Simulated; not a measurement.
# Cu4C4O12, PBE +U: a self-consistent calculation at fixed positions

Program: an electronic-structure code (development build), plane waves with its own PAW datasets. The cell is a known structure type with other elements put in, at an estimated volume. It was generated, and needn't be a real material.

## Input

Lengths are in Å, energies in eV and positions fractional. Keys for the starting density, mixing and convergence are left out.

```yaml
crystal:
  lattice:
    - [4.61364356, 0.0, 0.0]
    - [-4.61364356, 7.99108055, 0.0]
    - [-2.30682178, 1.33184709, 4.55618462]
  atoms:
    - { symbol: Cu, position: [0.0, 0.0, 0.0], spin: 1.0 }
    - { symbol: Cu, position: [0.0, 0.5, 0.0], spin: 1.0 }
    - { symbol: Cu, position: [0.5, 0.25, 0.5], spin: -1.0 }
    - { symbol: Cu, position: [0.5, 0.75, 0.5], spin: -1.0 }
    - { symbol: C, position: [0.25, 0.375, 0.75], spin: 0.0 }
    - { symbol: C, position: [0.25, 0.875, 0.75], spin: 0.0 }
    - { symbol: C, position: [0.75, 0.125, 0.25], spin: 0.0 }
    - { symbol: C, position: [0.75, 0.625, 0.25], spin: 0.0 }
    - { symbol: O, position: [0.53, 0.375, 0.75], spin: 0.0 }
    - { symbol: O, position: [0.53, 0.875, 0.75], spin: 0.0 }
    - { symbol: O, position: [0.25, 0.015, 0.75], spin: 0.0 }
    - { symbol: O, position: [0.25, 0.515, 0.75], spin: 0.0 }
    - { symbol: O, position: [0.97, 0.235, 0.75], spin: 0.0 }
    - { symbol: O, position: [0.97, 0.735, 0.75], spin: 0.0 }
    - { symbol: O, position: [0.47, 0.125, 0.25], spin: 0.0 }
    - { symbol: O, position: [0.47, 0.625, 0.25], spin: 0.0 }
    - { symbol: O, position: [0.75, 0.485, 0.25], spin: 0.0 }
    - { symbol: O, position: [0.75, 0.985, 0.25], spin: 0.0 }
    - { symbol: O, position: [0.03, 0.265, 0.25], spin: 0.0 }
    - { symbol: O, position: [0.03, 0.765, 0.25], spin: 0.0 }
kpoints:
  mp_grid: { grid: [5, 3, 4], shift: [0.5, 0.5, 0.5] }
magnetization:
  spin_polarized: true
scf:
  occupations: { method: fermi_dirac, width: 0.0695 }
hamiltonian:
  pseudopotentials: { kind: paw }
  xc: pbe
  hubbard:
    projectors: all-electron-ortho-atomic
    sites: [{ species: Cu, l: d, u_eff: 5.53 }]
basis:
  ecutwfc: 420
```

## Result

- Free energy: -34298.0490 eV per cell, -1714.9024 eV per atom (its zero depends on the PAW datasets)
- Energy extrapolated to zero smearing: -34298.0489 eV per cell
- Valence electrons: 164
- k-points at the start of the run: 30
- Spin: collinear
- Total spin moment of the cell: about 0.0 μB

Electrons near each atom are the smooth valence density's integral over a sphere (radii in Å: Cu 1.40, C 1.06, O 0.95). The spheres may overlap, only waves up to 11 Å⁻¹ are summed, and the values aren't ionic charges. The spin moments are the program's own, from other spheres that don't overlap.

| Atom | Electrons | Spin moment, μB |
|---|---|---|
| Cu 1 | 18.93 | 0.71 |
| Cu 2 | 18.93 | 0.71 |
| Cu 3 | 18.93 | -0.71 |
| Cu 4 | 18.93 | -0.71 |
| C 5 | 5.93 | 0.00 |
| C 6 | 5.93 | 0.00 |
| C 7 | 5.93 | 0.00 |
| C 8 | 5.93 | 0.00 |
| O 9 | 6.00 | 0.00 |
| O 10 | 6.00 | 0.00 |
| O 11 | 6.00 | 0.04 |
| O 12 | 6.00 | 0.04 |
| O 13 | 6.00 | -0.04 |
| O 14 | 6.00 | -0.04 |
| O 15 | 6.00 | 0.00 |
| O 16 | 6.00 | 0.00 |
| O 17 | 6.00 | 0.04 |
| O 18 | 6.00 | 0.04 |
| O 19 | 6.00 | -0.04 |
| O 20 | 6.00 | -0.04 |

Long-wave Fourier components of the smooth valence density, as the integral over the cell of the density times exp(-iG·r), in electrons:

| h k l | d, Å | Re | Im |
|---|---|---|---|
| 1 0 0 | 3.835 | -0.05 | 0.00 |
| 1 -2 -1 | 3.835 | 0.05 | 0.00 |
| 0 2 1 | 3.449 | 39.8 | 0.00 |
| 1 0 -1 | 3.449 | 39.8 | 0.00 |
| 1 -2 0 | 3.449 | 39.8 | 0.00 |
| 0 2 -1 | 2.597 | 70.4 | 0.00 |
| 1 0 1 | 2.597 | 70.6 | 0.00 |
| 1 -2 -2 | 2.597 | 70.6 | 0.00 |
| 1 2 0 | 2.307 | 37.0 | 0.00 |
| 1 -4 -1 | 2.307 | 37.0 | 0.00 |
| 2 -2 -1 | 2.307 | 37.2 | 0.00 |
| 0 0 2 | 2.278 | 1.62 | 0.00 |
| 1 0 -2 | 2.256 | 0.19 | 0.00 |
| 1 -2 1 | 2.256 | -0.19 | 0.00 |

This state isn't known to be the ground state.
